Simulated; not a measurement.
# Cl12Ir4, r2SCAN: a self-consistent calculation at fixed positions

Program: an electronic-structure code (development build), plane waves with its own PAW datasets. The cell is a slab in vacuum. It was generated, and needn't be a real material.

## Input

Lengths are in Å, energies in eV and positions fractional. Keys for the starting density, mixing and convergence are left out.

```yaml
crystal:
  lattice:
    - [5.903717, 0.0, 0.0]
    - [-2.153813, 10.909047, 0.0]
    - [0.0, 0.0, 12.82959]
  atoms:
    - { symbol: Cl, position: [0.579471, 0.17158, 0.370704] }
    - { symbol: Cl, position: [0.944034, 0.111346, 0.159733] }
    - { symbol: Cl, position: [0.05399, 0.4339, 0.085148] }
    - { symbol: Cl, position: [0.689432, 0.490486, 0.295671] }
    - { symbol: Cl, position: [0.068729, 0.028343, 0.413764] }
    - { symbol: Cl, position: [0.376373, 0.969025, 0.187603] }
    - { symbol: Cl, position: [0.247616, 0.640019, 0.252847] }
    - { symbol: Cl, position: [0.599076, 0.583749, 0.038883] }
    - { symbol: Ir, position: [0.275657, 0.155385, 0.264803] }
    - { symbol: Ir, position: [0.35523, 0.458592, 0.189574] }
    - { symbol: Ir, position: [0.020485, 0.937321, 0.078789] }
    - { symbol: Ir, position: [0.893693, 0.61387, 0.162692] }
    - { symbol: Cl, position: [0.468364, 0.283643, 0.12127] }
    - { symbol: Cl, position: [0.179678, 0.329052, 0.324799] }
    - { symbol: Cl, position: [0.843899, 0.814201, 0.215811] }
    - { symbol: Cl, position: [0.107861, 0.754549, 0.016954] }
kpoints:
  mp_grid: { grid: [3, 2, 1], shift: [0.5, 0.0, 0.0] }
magnetization:
  spin_polarized: false
scf:
  occupations: { method: gaussian, width: 0.0841 }
  lower_state_search: "off"
hamiltonian:
  pseudopotentials: { kind: paw }
  xc: r2scan
basis:
  ecutwfc: 500
```

## Result

- Free energy: -60802.8245 eV per cell, -3800.1765 eV per atom (its zero depends on the PAW datasets)
- Energy extrapolated to zero smearing: -60802.8057 eV per cell
- Valence electrons: 152
- k-points at the start of the run: 4
- Spin: not polarised

Electrons near each atom are the smooth valence density's integral over a sphere (radii in Å: Cl 1.28, Ir 1.40). The spheres may overlap, only waves up to 11 Å⁻¹ are summed, and the values aren't ionic charges.

| Atom | Electrons |
|---|---|
| Cl 1 | 6.27 |
| Cl 2 | 6.33 |
| Cl 3 | 6.32 |
| Cl 4 | 6.27 |
| Cl 5 | 6.11 |
| Cl 6 | 6.14 |
| Cl 7 | 6.29 |
| Cl 8 | 6.23 |
| Ir 9 | 16.01 |
| Ir 10 | 16.10 |
| Ir 11 | 15.79 |
| Ir 12 | 15.86 |
| Cl 13 | 6.26 |
| Cl 14 | 6.32 |
| Cl 15 | 6.22 |
| Cl 16 | 6.23 |

Long-wave Fourier components of the smooth valence density, as its integral over the cell times exp(-iG·r), in electrons:

| h k l | d, Å | Re | Im |
|---|---|---|---|
| 0 0 1 | 12.830 | 43.3 | -110 |
| 0 1 0 | 10.909 | -6.94 | -5.05 |
| 0 1 1 | 8.311 | -21.0 | 28.7 |
| 0 1 -1 | 8.311 | 0.94 | 11.3 |
| 0 0 2 | 6.415 | -33.8 | -40.9 |
| 1 0 0 | 5.792 | 19.0 | -24.4 |
| 1 -1 0 | 5.583 | 36.7 | -29.8 |
| 0 1 2 | 5.530 | 29.2 | 25.4 |
| 0 1 -2 | 5.530 | -4.95 | 3.28 |
| 0 2 0 | 5.455 | 20.5 | -14.5 |
| 1 0 1 | 5.279 | -4.66 | -8.03 |
| 1 0 -1 | 5.279 | 36.3 | 6.07 |
| 1 -1 1 | 5.119 | -8.96 | -37.5 |
| 1 -1 -1 | 5.119 | 28.9 | 16.6 |

This state isn't known to be the ground state.
